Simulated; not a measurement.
# CsErF6, a composed functional: a self-consistent calculation at fixed positions

Program: an electronic-structure code (development build), plane waves with its own PAW datasets. The cell is a known structure type with other elements put in, at an estimated volume. It was generated, and needn't be a real material.

## Input

Lengths are in Å, energies in eV and positions fractional. Keys for the starting density, mixing and convergence are left out.

```yaml
crystal:
  lattice:
    - [3.934412, 2.271535, 2.741415]
    - [-3.934412, 2.271535, 2.741415]
    - [0.0, -4.543071, 2.741415]
  atoms:
    - { symbol: Cs, position: [0.5, 0.5, 0.5] }
    - { symbol: Er, position: [0.0, 0.0, 0.0] }
    - { symbol: F, position: [0.1993, 0.2839, 0.9179] }
    - { symbol: F, position: [0.9179, 0.1993, 0.2839] }
    - { symbol: F, position: [0.2839, 0.9179, 0.1993] }
    - { symbol: F, position: [0.8007, 0.7161, 0.0821] }
    - { symbol: F, position: [0.0821, 0.8007, 0.7161] }
    - { symbol: F, position: [0.7161, 0.0821, 0.8007] }
kpoints:
  mp_grid: { grid: [4, 4, 4], shift: [0.5, 0.5, 0.5] }
magnetization:
  spin_polarized: false
scf:
  occupations: { method: fermi_dirac, width: 0.0131 }
  lower_state_search: "off"
hamiltonian:
  pseudopotentials: { kind: paw }
  xc: { exchange: slater, correlation: lda }
basis:
  ecutwfc: 420
```

## Result

- Free energy: -22130.6632 eV per cell, -2766.3329 eV per atom (its zero depends on the PAW datasets)
- Energy extrapolated to zero smearing: -22130.6545 eV per cell
- Valence electrons: 73
- k-points at the start of the run: 12
- Spin: not polarised

Electrons near each atom are the smooth valence density's integral over a sphere (radii in Å: Cs 1.40, Er 1.40, F 0.96). The spheres may overlap, only waves up to 11 Å⁻¹ are summed, and the values aren't ionic charges.

| Atom | Electrons |
|---|---|
| Cs 1 | 6.66 |
| Er 2 | 22.11 |
| F 3 | 6.69 |
| F 4 | 6.69 |
| F 5 | 6.69 |
| F 6 | 6.69 |
| F 7 | 6.69 |
| F 8 | 6.69 |

Long-wave Fourier components of the smooth valence density, as its integral over the cell times exp(-iG·r), in electrons:

| h k l | d, Å | Re | Im |
|---|---|---|---|
| 1 0 0 | 5.247 | 25.2 | 0.00 |
| 0 0 1 | 5.247 | 25.2 | 0.00 |
| 0 1 0 | 5.247 | 25.2 | 0.00 |
| 0 1 -1 | 3.934 | 21.2 | 0.00 |
| 1 0 -1 | 3.934 | 21.2 | 0.00 |
| 1 -1 0 | 3.934 | 21.2 | 0.00 |
| 1 1 0 | 3.521 | 20.2 | 0.00 |
| 0 1 1 | 3.521 | 20.2 | 0.00 |
| 1 0 1 | 3.521 | 20.2 | 0.00 |
| 1 1 -1 | 3.148 | 18.0 | 0.00 |
| 1 -1 -1 | 3.148 | 18.0 | 0.00 |
| 1 -1 1 | 3.148 | 18.0 | 0.00 |
| 1 1 1 | 2.741 | -14.1 | 0.00 |
| 2 0 0 | 2.624 | 3.20 | 0.00 |

This state isn't known to be the ground state.
